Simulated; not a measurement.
# Li2, a composed functional: a self-consistent calculation at fixed positions

Program: an electronic-structure code (development build), plane waves with its own PAW datasets. The system is an isolated atom, molecule or cluster in a periodic box.

## Input

Lengths are in Å, energies in eV and positions fractional. Keys for the starting density, mixing and convergence are left out.

```yaml
crystal:
  lattice:
    - [12.119376, 0.0, 0.0]
    - [0.0, 12.119376, 0.0]
    - [0.0, 0.0, 12.119376]
  atoms:
    - { symbol: Li, position: [0.5, 0.5, 0.407225624], spin: 2.0 }
    - { symbol: Li, position: [0.5, 0.5, 0.592774376], spin: 0.0 }
kpoints:
  mp_grid: { grid: [1, 1, 1], shift: [0.0, 0.0, 0.0] }
magnetization:
  spin_polarized: true
scf:
  occupations: { method: fermi_dirac, width: 0.0161 }
hamiltonian:
  pseudopotentials: { kind: paw }
  xc:
    exchange: { pbe: { weight: 1.0, kappa: 1.13, mu: 0.1465 } }
    correlation: lda
basis:
  ecutwfc: 420
```

## Result

- Free energy: -409.8393 eV per cell, -204.9197 eV per atom (its zero depends on the PAW datasets)
- Energy extrapolated to zero smearing: -409.8393 eV per cell
- Valence electrons: 6
- k-points at the start of the run: 1
- Spin: collinear, with every site's spin moment under 0.01 μB

Electrons near each atom are the smooth valence density's integral over a sphere (radii in Å: Li 1.40). The spheres may overlap, only waves up to 11 Å⁻¹ are summed, and the values aren't ionic charges.

| Atom | Electrons |
|---|---|
| Li 1 | 2.37 |
| Li 2 | 2.37 |

Long-wave Fourier components of the smooth valence density, as its integral over the cell times exp(-iG·r), in electrons:

| h k l | d, Å | Re | Im |
|---|---|---|---|
| 0 0 1 | 12.119 | -4.92 | 0.00 |
| 0 1 0 | 12.119 | -5.61 | 0.00 |
| 1 0 0 | 12.119 | -5.61 | 0.00 |
| 0 1 1 | 8.570 | 4.62 | 0.00 |
| 0 1 -1 | 8.570 | 4.62 | 0.00 |
| 1 0 1 | 8.570 | 4.62 | 0.00 |
| 1 0 -1 | 8.570 | 4.62 | 0.00 |
| 1 1 0 | 8.570 | 5.28 | 0.00 |
| 1 -1 0 | 8.570 | 5.28 | 0.00 |
| 1 1 1 | 6.997 | -4.37 | 0.00 |
| 1 1 -1 | 6.997 | -4.37 | 0.00 |
| 1 -1 1 | 6.997 | -4.37 | 0.00 |
| 1 -1 -1 | 6.997 | -4.37 | 0.00 |
| 0 0 2 | 6.060 | 2.45 | 0.00 |

This state isn't known to be the ground state.
